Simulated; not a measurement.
# Cs2Te2P2F2, PBE: a self-consistent calculation at fixed positions

Program: an electronic-structure code (development build), plane waves with its own PAW datasets. The cell is a known structure type with other elements put in, then strained and with its atoms displaced. It was generated, and needn't be a real material.

## Input

Lengths are in Å, energies in eV and positions fractional. Keys for the starting density, mixing and convergence are left out.

```yaml
crystal:
  lattice:
    - [4.507477, -0.002223, 0.038476]
    - [-0.002223, 4.469458, 0.002776]
    - [0.087497, 0.006312, 10.180928]
  atoms:
    - { symbol: Cs, position: [0.281377, 0.212964, 0.349491] }
    - { symbol: Cs, position: [0.783933, 0.724148, 0.662398] }
    - { symbol: Te, position: [0.237348, 0.695758, 0.986025] }
    - { symbol: Te, position: [0.705655, 0.282605, 0.988002] }
    - { symbol: P, position: [0.766721, 0.779805, 0.131164] }
    - { symbol: P, position: [0.208773, 0.270177, 0.874856] }
    - { symbol: F, position: [0.229781, 0.811563, 0.500932] }
    - { symbol: F, position: [0.736013, 0.279356, 0.503071] }
kpoints:
  mp_grid: { grid: [4, 4, 2], shift: [0.0, 0.5, 0.0] }
magnetization:
  spin_polarized: false
scf:
  occupations: { method: fermi_dirac }
  lower_state_search: "off"
hamiltonian:
  pseudopotentials: { kind: paw }
  xc: pbe
basis:
  ecutwfc: 420
```

## Result

- Free energy: -28428.0393 eV per cell, -3553.5049 eV per atom (its zero depends on the PAW datasets)
- Energy extrapolated to zero smearing: -28427.9715 eV per cell
- Valence electrons: 74
- k-points at the start of the run: 16
- Spin: not polarised

Electrons near each atom are the smooth valence density's integral over a sphere (radii in Å: Cs 1.40, Te 1.40, P 1.39, F 0.96). The spheres may overlap, only waves up to 11 Å⁻¹ are summed, and the values aren't ionic charges.

| Atom | Electrons |
|---|---|
| Cs 1 | 6.74 |
| Cs 2 | 6.72 |
| Te 3 | 14.42 |
| Te 4 | 14.29 |
| P 5 | 4.33 |
| P 6 | 4.84 |
| F 7 | 6.69 |
| F 8 | 6.68 |

Long-wave Fourier components of the smooth valence density, as its integral over the cell times exp(-iG·r), in electrons:

| h k l | d, Å | Re | Im |
|---|---|---|---|
| 0 0 1 | 10.180 | 13.4 | 2.83 |
| 0 0 2 | 5.090 | 33.9 | 4.24 |
| 1 0 0 | 4.507 | -0.89 | -0.35 |
| 0 1 0 | 4.470 | -4.78 | -0.80 |
| 1 0 1 | 4.147 | -5.66 | 1.65 |
| 1 0 -1 | 4.095 | 2.07 | -1.93 |
| 0 1 1 | 4.094 | -11.5 | -2.61 |
| 0 1 -1 | 4.090 | -3.66 | 2.84 |
| 1 0 2 | 3.403 | 9.64 | -2.24 |
| 0 0 3 | 3.393 | 12.3 | 4.86 |
| 0 1 2 | 3.361 | 6.28 | -1.66 |
| 0 1 -2 | 3.356 | -14.8 | -1.07 |
| 1 0 -2 | 3.346 | -13.2 | 0.34 |
| 1 -1 0 | 3.175 | -18.7 | -8.06 |

This state isn't known to be the ground state.
